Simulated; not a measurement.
# Nb2P2O10, r2SCAN: a self-consistent calculation at fixed positions

Program: an electronic-structure code (development build), plane waves with its own PAW datasets. The cell matches entry 1517698 of the Crystallography Open Database, at 1.002 times its volume per atom.

## Input

Lengths are in Å, energies in eV and positions fractional. Keys for the starting density, mixing and convergence are left out.

```yaml
crystal:
  lattice:
    - [6.39104355, 0.0, 0.0]
    - [0.0, 6.39104355, 0.0]
    - [0.0, 0.0, 4.10610515]
  atoms:
    - { symbol: Nb, position: [0.25, 0.25, 0.7828] }
    - { symbol: Nb, position: [0.75, 0.75, 0.2172] }
    - { symbol: P, position: [0.25, 0.75, 0.5] }
    - { symbol: P, position: [0.75, 0.25, 0.5] }
    - { symbol: O, position: [0.25, 0.25, 0.2172] }
    - { symbol: O, position: [0.75, 0.75, 0.7828] }
    - { symbol: O, position: [0.7737, 0.4462, 0.2902] }
    - { symbol: O, position: [0.0538, 0.7737, 0.2902] }
    - { symbol: O, position: [0.7263, 0.0538, 0.2902] }
    - { symbol: O, position: [0.4462, 0.7263, 0.2902] }
    - { symbol: O, position: [0.2263, 0.5538, 0.7098] }
    - { symbol: O, position: [0.9462, 0.2263, 0.7098] }
    - { symbol: O, position: [0.2737, 0.9462, 0.7098] }
    - { symbol: O, position: [0.5538, 0.2737, 0.7098] }
kpoints:
  mp_grid: { grid: [3, 3, 5], shift: [0.0, 0.0, 0.0] }
magnetization:
  spin_polarized: false
scf:
  occupations: { method: fermi_dirac, width: 0.0232 }
  lower_state_search: "off"
hamiltonian:
  pseudopotentials: { kind: paw }
  xc: r2scan
total_charge: 2
basis:
  ecutwfc: 500
```

## Result

- Free energy: -16353.0610 eV per cell, -1168.0758 eV per atom (its zero depends on the PAW datasets)
- Energy extrapolated to zero smearing: -16353.0514 eV per cell
- Valence electrons: 94
- k-points at the start of the run: 9
- Spin: not polarised

Electrons near each atom are the smooth valence density's integral over a sphere (radii in Å: Nb 1.40, P 1.39, O 0.95). The spheres may overlap, only waves up to 11 Å⁻¹ are summed, and the values aren't ionic charges.

| Atom | Electrons |
|---|---|
| Nb 1 | 11.97 |
| Nb 2 | 11.97 |
| P 3 | 9.69 |
| P 4 | 9.69 |
| O 5 | 5.66 |
| O 6 | 5.66 |
| O 7 | 5.90 |
| O 8 | 5.90 |
| O 9 | 5.90 |
| O 10 | 5.90 |
| O 11 | 5.90 |
| O 12 | 5.90 |
| O 13 | 5.90 |
| O 14 | 5.90 |

Long-wave Fourier components of the smooth valence density, as its integral over the cell times exp(-iG·r), in electrons:

| h k l | d, Å | Re | Im |
|---|---|---|---|
| 1 1 0 | 4.519 | -9.26 | 0.00 |
| 1 -1 0 | 4.519 | 9.26 | 0.00 |
| 0 0 1 | 4.106 | -9.53 | 0.00 |
| 0 1 1 | 3.455 | 17.4 | 0.00 |
| 0 1 -1 | 3.455 | -17.4 | 0.00 |
| 1 0 1 | 3.455 | 17.4 | 0.00 |
| 1 0 -1 | 3.455 | -17.4 | 0.00 |
| 0 2 0 | 3.196 | -29.6 | 0.00 |
| 2 0 0 | 3.196 | -29.6 | 0.00 |
| 1 1 1 | 3.039 | -10.5 | 0.00 |
| 1 1 -1 | 3.039 | -10.5 | 0.00 |
| 1 -1 1 | 3.039 | 10.5 | 0.00 |
| 1 -1 -1 | 3.039 | 10.5 | 0.00 |
| 0 2 1 | 2.522 | -1.37 | 0.00 |

This state isn't known to be the ground state.
